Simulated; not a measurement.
# C4Tb2, PBE: a self-consistent calculation at fixed positions

Program: an electronic-structure code (development build), plane waves with its own PAW datasets. The cell is strained, with displaced atoms. It was generated, and needn't be a real material.

## Input

Lengths are in Å, energies in eV and positions fractional. Keys for the starting density, mixing and convergence are left out.

```yaml
crystal:
  lattice:
    - [-1.891374, 1.829465, 3.218542]
    - [3.78177, 0.014783, -0.009341]
    - [1.92094, 5.366639, -3.128861]
  atoms:
    - { symbol: C, position: [0.088019, 0.407077, 0.294375] }
    - { symbol: C, position: [0.571715, 0.404587, 0.799908] }
    - { symbol: C, position: [0.402463, 0.631596, 0.178705] }
    - { symbol: C, position: [0.912299, 0.589307, 0.708888] }
    - { symbol: Tb, position: [0.977053, 0.977795, 0.990557] }
    - { symbol: Tb, position: [0.511125, 0.016482, 0.492605] }
kpoints:
  mp_grid: { grid: [5, 6, 3], shift: [0.5, 0.0, 0.5] }
magnetization:
  spin_polarized: true
scf:
  occupations: { method: fermi_dirac }
hamiltonian:
  pseudopotentials: { kind: paw }
  xc: pbe
basis:
  ecutwfc: 420
```

## Result

- Free energy: -20891.9954 eV per cell, -3481.9992 eV per atom (its zero depends on the PAW datasets)
- Energy extrapolated to zero smearing: -20891.8279 eV per cell
- Valence electrons: 54
- k-points at the start of the run: 46
- Spin: collinear
- Total spin moment of the cell: about 11.4 μB

Electrons near each atom are the smooth valence density's integral over a sphere (radii in Å: C 1.06, Tb 1.40). The spheres may overlap, only waves up to 11 Å⁻¹ are summed, and the values aren't ionic charges. The spin moments are the program's own, from other spheres that don't overlap.

| Atom | Electrons | Spin moment, μB |
|---|---|---|
| C 1 | 4.05 | -0.01 |
| C 2 | 4.01 | -0.02 |
| C 3 | 4.05 | -0.02 |
| C 4 | 4.02 | -0.02 |
| Tb 5 | 16.80 | 5.79 |
| Tb 6 | 16.73 | 5.76 |

Long-wave Fourier components of the smooth valence density, as its integral over the cell times exp(-iG·r), in electrons:

| h k l | d, Å | Re | Im |
|---|---|---|---|
| 0 0 1 | 6.203 | 0.76 | 0.42 |
| 1 0 0 | 3.702 | -0.12 | 2.42 |
| 1 -1 -1 | 3.261 | 16.8 | -1.32 |
| 0 1 1 | 3.253 | -0.08 | 3.07 |
| 0 1 0 | 3.246 | 16.1 | 0.83 |
| 1 -1 0 | 3.240 | -0.60 | 0.00 |
| 1 0 -1 | 3.191 | 25.7 | -0.36 |
| 1 0 1 | 3.167 | 16.3 | 1.61 |
| 0 0 2 | 3.102 | 15.9 | 2.12 |
| 1 -1 -2 | 2.627 | -0.25 | -0.76 |
| 0 1 2 | 2.617 | 28.4 | 2.56 |
| 0 1 -1 | 2.605 | -0.42 | 3.09 |
| 1 -1 1 | 2.596 | 28.2 | 2.42 |
| 1 0 -2 | 2.387 | -0.03 | 1.49 |

This state isn't known to be the ground state. An open f shell has many self-consistent states, and a run often ends in a higher one.
